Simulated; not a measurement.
# Ag2Ce2, r2SCAN: a self-consistent calculation at fixed positions

Program: an electronic-structure code (development build), plane waves with its own PAW datasets. The cell is strained, with displaced atoms. It was generated, and needn't be a real material.

## Input

Lengths are in Å, energies in eV and positions fractional. Keys for the starting density, mixing and convergence are left out.

```yaml
crystal:
  lattice:
    - [3.812638, -0.065191, -3.804181]
    - [-0.037347, 3.879392, 0.027844]
    - [3.868854, -0.009503, 3.860398]
  atoms:
    - { symbol: Ag, position: [0.992393, 0.998737, 0.005031] }
    - { symbol: Ag, position: [0.527866, 0.001612, 0.507317] }
    - { symbol: Ce, position: [0.014827, 0.531655, 0.522799] }
    - { symbol: Ce, position: [0.495472, 0.507464, 0.010104] }
kpoints:
  mp_grid: { grid: [4, 5, 4], shift: [0.5, 0.5, 0.5] }
magnetization:
  spin_polarized: false
scf:
  occupations: { method: fermi_dirac }
  lower_state_search: "off"
hamiltonian:
  pseudopotentials: { kind: paw }
  xc: r2scan
basis:
  ecutwfc: 500
```

## Result

- Free energy: -28387.1623 eV per cell, -7096.7906 eV per atom (its zero depends on the PAW datasets)
- Energy extrapolated to zero smearing: -28386.9076 eV per cell
- Valence electrons: 62
- k-points at the start of the run: 40
- Spin: not polarised

Electrons near each atom are the smooth valence density's integral over a sphere (radii in Å: Ag 1.40, Ce 1.40). The spheres may overlap, only waves up to 11 Å⁻¹ are summed, and the values aren't ionic charges.

| Atom | Electrons |
|---|---|
| Ag 1 | 18.08 |
| Ag 2 | 18.08 |
| Ce 3 | 9.22 |
| Ce 4 | 9.21 |

Long-wave Fourier components of the smooth valence density, as its integral over the cell times exp(-iG·r), in electrons:

| h k l | d, Å | Re | Im |
|---|---|---|---|
| 0 0 1 | 5.465 | 0.08 | 0.93 |
| 1 0 0 | 5.385 | 0.20 | 2.65 |
| 0 1 0 | 3.878 | 16.9 | 1.55 |
| 1 0 1 | 3.840 | 16.6 | -1.28 |
| 1 0 -1 | 3.832 | 16.6 | -1.64 |
| 1 -1 0 | 3.183 | 0.18 | 2.52 |
| 0 1 -1 | 3.168 | -0.01 | -0.31 |
| 0 1 1 | 3.158 | -0.24 | -0.68 |
| 1 1 0 | 3.112 | 0.40 | 4.40 |
| 1 -1 1 | 2.756 | 31.1 | -2.48 |
| 1 -1 -1 | 2.746 | 31.0 | 0.92 |
| 0 0 2 | 2.733 | 30.8 | -3.37 |
| 1 1 -1 | 2.706 | 30.5 | -0.98 |
| 1 1 1 | 2.703 | 30.0 | -4.25 |

This state isn't known to be the ground state.
